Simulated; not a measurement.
# Mn2Ti2O6, a composed functional: a self-consistent calculation at fixed positions

Program: an electronic-structure code (development build), plane waves with its own PAW datasets. The cell is strained, with displaced atoms. It was generated, and needn't be a real material.

## Input

Lengths are in Å, energies in eV and positions fractional. Keys for the starting density, mixing and convergence are left out.

```yaml
crystal:
  lattice:
    - [2.589061, 4.481716, 0.029044]
    - [-2.487103, 4.422851, 0.068027]
    - [-2.555291, 1.50383, 4.471433]
  atoms:
    - { symbol: Mn, position: [0.254983, 0.437293, 0.818883] }
    - { symbol: Mn, position: [0.737586, 0.452566, 0.29475] }
    - { symbol: Ti, position: [0.954277, 0.037218, 0.992493] }
    - { symbol: Ti, position: [0.507759, 0.992629, 0.476722] }
    - { symbol: O, position: [0.15864, 0.152257, 0.212782] }
    - { symbol: O, position: [0.735417, 0.917747, 0.198179] }
    - { symbol: O, position: [0.330324, 0.543029, 0.198895] }
    - { symbol: O, position: [0.186765, 0.182994, 0.682152] }
    - { symbol: O, position: [0.851644, 0.915141, 0.731164] }
    - { symbol: O, position: [0.608348, 0.510149, 0.698942] }
kpoints:
  mp_grid: { grid: [4, 5, 4], shift: [0.5, 0.0, 0.0] }
magnetization:
  spin_polarized: false
scf:
  occupations: { method: fermi_dirac }
  lower_state_search: "off"
hamiltonian:
  pseudopotentials: { kind: paw }
  xc: { exchange: b88, correlation: none }
basis:
  ecutwfc: 420
```

## Result

- Free energy: -16076.4357 eV per cell, -1607.6436 eV per atom (its zero depends on the PAW datasets)
- Energy extrapolated to zero smearing: -16076.2479 eV per cell
- Valence electrons: 90
- k-points at the start of the run: 40
- Spin: not polarised

Electrons near each atom are the smooth valence density's integral over a sphere (radii in Å: Mn 1.40, Ti 1.40, O 0.95). The spheres may overlap, only waves up to 11 Å⁻¹ are summed, and the values aren't ionic charges.

| Atom | Electrons |
|---|---|
| Mn 1 | 14.63 |
| Mn 2 | 14.45 |
| Ti 3 | 12.67 |
| Ti 4 | 12.09 |
| O 5 | 5.78 |
| O 6 | 5.87 |
| O 7 | 5.77 |
| O 8 | 5.71 |
| O 9 | 5.73 |
| O 10 | 5.82 |

Long-wave Fourier components of the smooth valence density, as its integral over the cell times exp(-iG·r), in electrons:

| h k l | d, Å | Re | Im |
|---|---|---|---|
| 0 0 1 | 4.435 | 1.93 | -1.62 |
| 1 0 0 | 4.220 | -0.73 | 1.77 |
| 1 1 0 | 4.193 | -0.29 | 1.55 |
| 0 1 1 | 4.178 | 1.12 | -2.43 |
| 1 1 1 | 3.738 | -2.12 | 7.15 |
| 1 0 -1 | 3.705 | 0.88 | -9.64 |
| 0 1 0 | 3.609 | -1.59 | -11.2 |
| 0 1 2 | 2.677 | 25.7 | -5.36 |
| 1 0 1 | 2.661 | 25.2 | -2.75 |
| 1 1 -1 | 2.636 | 23.4 | 12.8 |
| 2 1 0 | 2.588 | 16.5 | 10.0 |
| 1 -1 -1 | 2.537 | 21.2 | 0.87 |
| 1 2 1 | 2.536 | 20.5 | 7.50 |
| 1 1 2 | 2.306 | -3.16 | -0.59 |

This state isn't known to be the ground state.
